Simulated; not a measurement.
# Li2Ca, PBE: a self-consistent calculation at fixed positions

Program: an electronic-structure code (development build), plane waves with its own PAW datasets. The cell is a known structure type with other elements put in, then strained and with its atoms displaced. It was generated, and needn't be a real material.

## Input

Lengths are in Å, energies in eV and positions fractional. Keys for the starting density, mixing and convergence are left out.

```yaml
crystal:
  lattice:
    - [4.598686, 0.079754, -0.003744]
    - [-2.230274, 3.917425, -0.028354]
    - [-0.002367, -0.022063, 2.909541]
  atoms:
    - { symbol: Li, position: [0.325602, 0.647054, 0.423832] }
    - { symbol: Li, position: [0.723481, 0.384234, 0.55262] }
    - { symbol: Ca, position: [0.053375, 0.001186, 0.050406] }
kpoints:
  mp_grid: { grid: [5, 5, 6], shift: [0.0, 0.0, 0.5] }
magnetization:
  spin_polarized: false
scf:
  occupations: { method: fermi_dirac }
  lower_state_search: "off"
hamiltonian:
  pseudopotentials: { kind: paw }
  xc: pbe
basis:
  ecutwfc: 420
```

## Result

- Free energy: -2224.7184 eV per cell, -741.5728 eV per atom (its zero depends on the PAW datasets)
- Energy extrapolated to zero smearing: -2224.6858 eV per cell
- Valence electrons: 16
- k-points at the start of the run: 75
- Spin: not polarised

Electrons near each atom are the smooth valence density's integral over a sphere (radii in Å: Li 1.40, Ca 1.40). The spheres may overlap, only waves up to 11 Å⁻¹ are summed, and the values aren't ionic charges.

| Atom | Electrons |
|---|---|
| Li 1 | 2.84 |
| Li 2 | 2.84 |
| Ca 3 | 8.64 |

Long-wave Fourier components of the smooth valence density, as its integral over the cell times exp(-iG·r), in electrons:

| h k l | d, Å | Re | Im |
|---|---|---|---|
| 1 0 0 | 4.036 | 5.15 | -2.05 |
| 0 1 0 | 3.955 | 3.83 | 0.24 |
| 1 -1 0 | 3.916 | 4.29 | -2.05 |
| 0 0 1 | 2.909 | 1.88 | -1.88 |
| 1 0 -1 | 2.370 | 6.53 | -0.55 |
| 0 1 -1 | 2.361 | 5.33 | 1.18 |
| 1 0 1 | 2.350 | 3.30 | -2.68 |
| 1 -1 1 | 2.342 | 6.05 | -2.61 |
| 1 -1 -1 | 2.328 | 4.74 | -0.06 |
| 0 1 1 | 2.327 | 7.05 | -1.49 |
| 1 1 0 | 2.322 | 6.91 | -2.19 |
| 2 -1 0 | 2.298 | 6.42 | -3.32 |
| 1 -2 0 | 2.254 | 7.08 | -1.21 |
| 2 0 0 | 2.018 | 0.66 | -1.59 |

This state isn't known to be the ground state.
